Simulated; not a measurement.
# Rb2MnF5Cl, PBE: a self-consistent calculation at fixed positions

Program: an electronic-structure code (development build), plane waves with its own PAW datasets. The cell is a crystal's, with a point defect. It was generated, and needn't be a real material.

## Input

Lengths are in Å, energies in eV and positions fractional. Keys for the starting density, mixing and convergence are left out.

```yaml
crystal:
  lattice:
    - [-0.134332, 4.217247, 4.489417]
    - [4.24091, 0.030585, 4.324501]
    - [4.445199, 4.256619, -0.173704]
  atoms:
    - { symbol: Rb, position: [0.248612, 0.248898, 0.248965] }
    - { symbol: Rb, position: [0.751325, 0.745896, 0.750341] }
    - { symbol: Mn, position: [0.001082, 0.00053, 0.998918] }
    - { symbol: F, position: [0.787403, 0.210532, 0.20504] }
    - { symbol: F, position: [0.207635, 0.802966, 0.200308] }
    - { symbol: F, position: [0.208278, 0.784337, 0.79198] }
    - { symbol: Cl, position: [0.780256, 0.209379, 0.788146] }
    - { symbol: F, position: [0.205661, 0.20504, 0.797058] }
    - { symbol: F, position: [0.797115, 0.789855, 0.20789] }
kpoints:
  mp_grid: { grid: [4, 4, 4], shift: [0.5, 0.0, 0.5] }
magnetization:
  spin_polarized: false
scf:
  occupations: { method: fermi_dirac }
  lower_state_search: "off"
hamiltonian:
  pseudopotentials: { kind: paw }
  xc: pbe
basis:
  ecutwfc: 420
```

## Result

- Free energy: -15559.6410 eV per cell, -1728.8490 eV per atom (its zero depends on the PAW datasets)
- Energy extrapolated to zero smearing: -15559.4433 eV per cell
- Valence electrons: 75
- k-points at the start of the run: 32
- Spin: not polarised

Electrons near each atom are the smooth valence density's integral over a sphere (radii in Å: Rb 1.40, Mn 1.40, F 0.96, Cl 1.28). The spheres may overlap, only waves up to 11 Å⁻¹ are summed, and the values aren't ionic charges.

| Atom | Electrons |
|---|---|
| Rb 1 | 7.45 |
| Rb 2 | 7.46 |
| Mn 3 | 17.09 |
| F 4 | 6.70 |
| F 5 | 6.75 |
| F 6 | 6.69 |
| Cl 7 | 6.73 |
| F 8 | 6.70 |
| F 9 | 6.70 |

Long-wave Fourier components of the smooth valence density, as its integral over the cell times exp(-iG·r), in electrons:

| h k l | d, Å | Re | Im |
|---|---|---|---|
| 0 0 1 | 5.200 | 23.3 | -0.74 |
| 1 0 0 | 5.136 | 22.5 | -0.92 |
| 1 1 1 | 4.945 | 21.8 | -0.85 |
| 0 1 0 | 4.897 | 22.3 | 0.94 |
| 1 1 0 | 4.484 | 13.4 | -0.12 |
| 0 1 1 | 4.400 | 13.1 | -0.51 |
| 1 0 1 | 4.221 | 15.6 | -1.31 |
| 1 0 -1 | 3.267 | 9.93 | -0.34 |
| 0 1 -1 | 3.075 | 12.9 | 1.30 |
| 2 1 1 | 3.072 | 12.4 | -0.51 |
| 1 1 2 | 3.071 | 12.4 | -1.88 |
| 1 2 1 | 3.028 | 8.52 | -0.58 |
| 1 -1 0 | 3.022 | 12.2 | -1.88 |
| 1 1 -1 | 2.747 | 7.75 | 1.61 |

This state isn't known to be the ground state.
